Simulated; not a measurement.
# Pt6Pu2, PBE: a self-consistent calculation at fixed positions

Program: an electronic-structure code (development build), plane waves with its own PAW datasets. The cell matches entry 1523570 of the Crystallography Open Database, at 1.018 times its volume per atom.

## Input

Lengths are in Å, energies in eV and positions fractional. Keys for the starting density, mixing and convergence are left out.

```yaml
crystal:
  lattice:
    - [4.12966464, 0.0, 0.0]
    - [0.0, 8.25932929, 0.0]
    - [0.0, 0.0, 4.12966464]
  atoms:
    - { symbol: Pt, position: [0.0, 0.25, 0.5] }
    - { symbol: Pt, position: [0.0, 0.75, 0.5] }
    - { symbol: Pt, position: [0.5, 0.0, 0.5] }
    - { symbol: Pt, position: [0.5, 0.5, 0.5] }
    - { symbol: Pt, position: [0.5, 0.25, 0.0] }
    - { symbol: Pt, position: [0.5, 0.75, 0.0] }
    - { symbol: Pu, position: [0.0, 0.0, 0.0] }
    - { symbol: Pu, position: [0.0, 0.5, 0.0] }
kpoints:
  mp_grid: { grid: [4, 2, 4], shift: [0.5, 0.5, 0.5] }
magnetization:
  spin_polarized: true
scf:
  occupations: { method: fermi_dirac, width: 0.1253 }
hamiltonian:
  pseudopotentials: { kind: paw }
  xc: pbe
basis:
  ecutwfc: 420
```

## Result

- Free energy: -105287.9012 eV per cell, -13160.9877 eV per atom (its zero depends on the PAW datasets)
- Energy extrapolated to zero smearing: -105287.4588 eV per cell
- Valence electrons: 140
- k-points at the start of the run: 3
- Spin: collinear
- Total spin moment of the cell: about 9.1 μB

Electrons near each atom are the smooth valence density's integral over a sphere (radii in Å: Pt 1.40, Pu 1.40). The spheres may overlap, only waves up to 11 Å⁻¹ are summed, and the values aren't ionic charges. The spin moments are the program's own, from other spheres that don't overlap.

| Atom | Electrons | Spin moment, μB |
|---|---|---|
| Pt 1 | 17.03 | -0.06 |
| Pt 2 | 17.03 | -0.06 |
| Pt 3 | 17.03 | -0.06 |
| Pt 4 | 17.03 | -0.06 |
| Pt 5 | 17.03 | -0.06 |
| Pt 6 | 17.03 | -0.06 |
| Pu 7 | 13.45 | 4.44 |
| Pu 8 | 13.45 | 4.44 |

Long-wave Fourier components of the smooth valence density, as the integral over the cell of the density times exp(-iG·r), in electrons:

| h k l | d, Å | Re | Im |
|---|---|---|---|
| 0 2 0 | 4.130 | -6.56 | 0.00 |
| 0 0 1 | 4.130 | -6.56 | 0.00 |
| 1 0 0 | 4.130 | -6.56 | 0.00 |
| 0 2 1 | 2.920 | -6.86 | 0.00 |
| 0 2 -1 | 2.920 | -6.86 | 0.00 |
| 1 2 0 | 2.920 | -6.86 | 0.00 |
| 1 -2 0 | 2.920 | -6.86 | 0.00 |
| 1 0 1 | 2.920 | -6.86 | 0.00 |
| 1 0 -1 | 2.920 | -6.86 | 0.00 |
| 1 2 1 | 2.384 | 60.3 | 0.00 |
| 1 2 -1 | 2.384 | 60.3 | 0.00 |
| 1 -2 1 | 2.384 | 60.3 | 0.00 |
| 1 -2 -1 | 2.384 | 60.3 | 0.00 |
| 0 4 0 | 2.065 | 47.8 | 0.00 |

This state isn't known to be the ground state. An open f shell has many self-consistent states, and a run often ends in a higher one.
